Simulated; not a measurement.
# Sr2Pd2Sn6, a composed functional: a self-consistent calculation at fixed positions

Program: an electronic-structure code (development build), plane waves with its own PAW datasets. The cell is a crystal's, with a point defect. It was generated, and needn't be a real material.

## Input

Lengths are in Å, energies in eV and positions fractional. Keys for the starting density, mixing and convergence are left out.

```yaml
crystal:
  lattice:
    - [-2.465614, 2.51982, 5.659725]
    - [4.77214, -0.047506, -0.047594]
    - [2.370602, 7.050735, -5.483261]
  atoms:
    - { symbol: Sr, position: [0.015182, 0.000644, 0.00843] }
    - { symbol: Sr, position: [0.510444, 0.045743, 0.491988] }
    - { symbol: Pd, position: [0.444764, 0.656539, 0.186124] }
    - { symbol: Sn, position: [0.987845, 0.632788, 0.655916] }
    - { symbol: Sn, position: [0.13323, 0.2598, 0.645661] }
    - { symbol: Pd, position: [0.65175, 0.290194, 0.107695] }
    - { symbol: Sn, position: [0.453897, 0.74888, 0.897248] }
    - { symbol: Sn, position: [0.885161, 0.720584, 0.371217] }
    - { symbol: Sn, position: [0.110333, 0.416351, 0.33281] }
    - { symbol: Sn, position: [0.578323, 0.365864, 0.789058] }
kpoints:
  mp_grid: { grid: [3, 4, 2], shift: [0.0, 0.5, 0.0] }
magnetization:
  spin_polarized: false
scf:
  occupations: { method: cold, width: 0.0734 }
  lower_state_search: "off"
hamiltonian:
  pseudopotentials: { kind: paw }
  xc: { exchange: r2scan, correlation: pbe }
basis:
  ecutwfc: 500
```

## Result

- Free energy: -57309.6066 eV per cell, -5730.9607 eV per atom (its zero depends on the PAW datasets)
- Energy extrapolated to zero smearing: -57309.6056 eV per cell
- Valence electrons: 140
- k-points at the start of the run: 12
- Spin: not polarised

Electrons near each atom are the smooth valence density's integral over a sphere (radii in Å: Sr 1.40, Pd 1.40, Sn 1.40). The spheres may overlap, only waves up to 11 Å⁻¹ are summed, and the values aren't ionic charges.

| Atom | Electrons |
|---|---|
| Sr 1 | 7.96 |
| Sr 2 | 8.00 |
| Pd 3 | 17.30 |
| Sn 4 | 12.70 |
| Sn 5 | 12.66 |
| Pd 6 | 17.19 |
| Sn 7 | 12.37 |
| Sn 8 | 12.51 |
| Sn 9 | 12.41 |
| Sn 10 | 12.43 |

Long-wave Fourier components of the smooth valence density, as its integral over the cell times exp(-iG·r), in electrons:

| h k l | d, Å | Re | Im |
|---|---|---|---|
| 0 0 1 | 8.679 | 2.99 | -6.61 |
| 1 0 0 | 5.985 | -8.40 | 1.90 |
| 1 0 -1 | 5.588 | -36.2 | 4.19 |
| 1 0 1 | 4.456 | -24.6 | 12.5 |
| 1 -1 -1 | 4.419 | -10.7 | 1.70 |
| 0 1 0 | 4.357 | -25.0 | 1.18 |
| 0 0 2 | 4.340 | -13.0 | -10.0 |
| 1 -1 0 | 4.252 | -3.61 | 0.88 |
| 0 1 1 | 4.162 | 10.7 | 4.63 |
| 1 0 -2 | 3.994 | 2.21 | 4.04 |
| 1 -1 -2 | 3.684 | 0.16 | -9.93 |
| 0 1 -1 | 3.672 | -5.21 | -5.35 |
| 1 -1 1 | 3.411 | 12.2 | 6.52 |
| 0 1 2 | 3.345 | 8.59 | 1.50 |

This state isn't known to be the ground state.
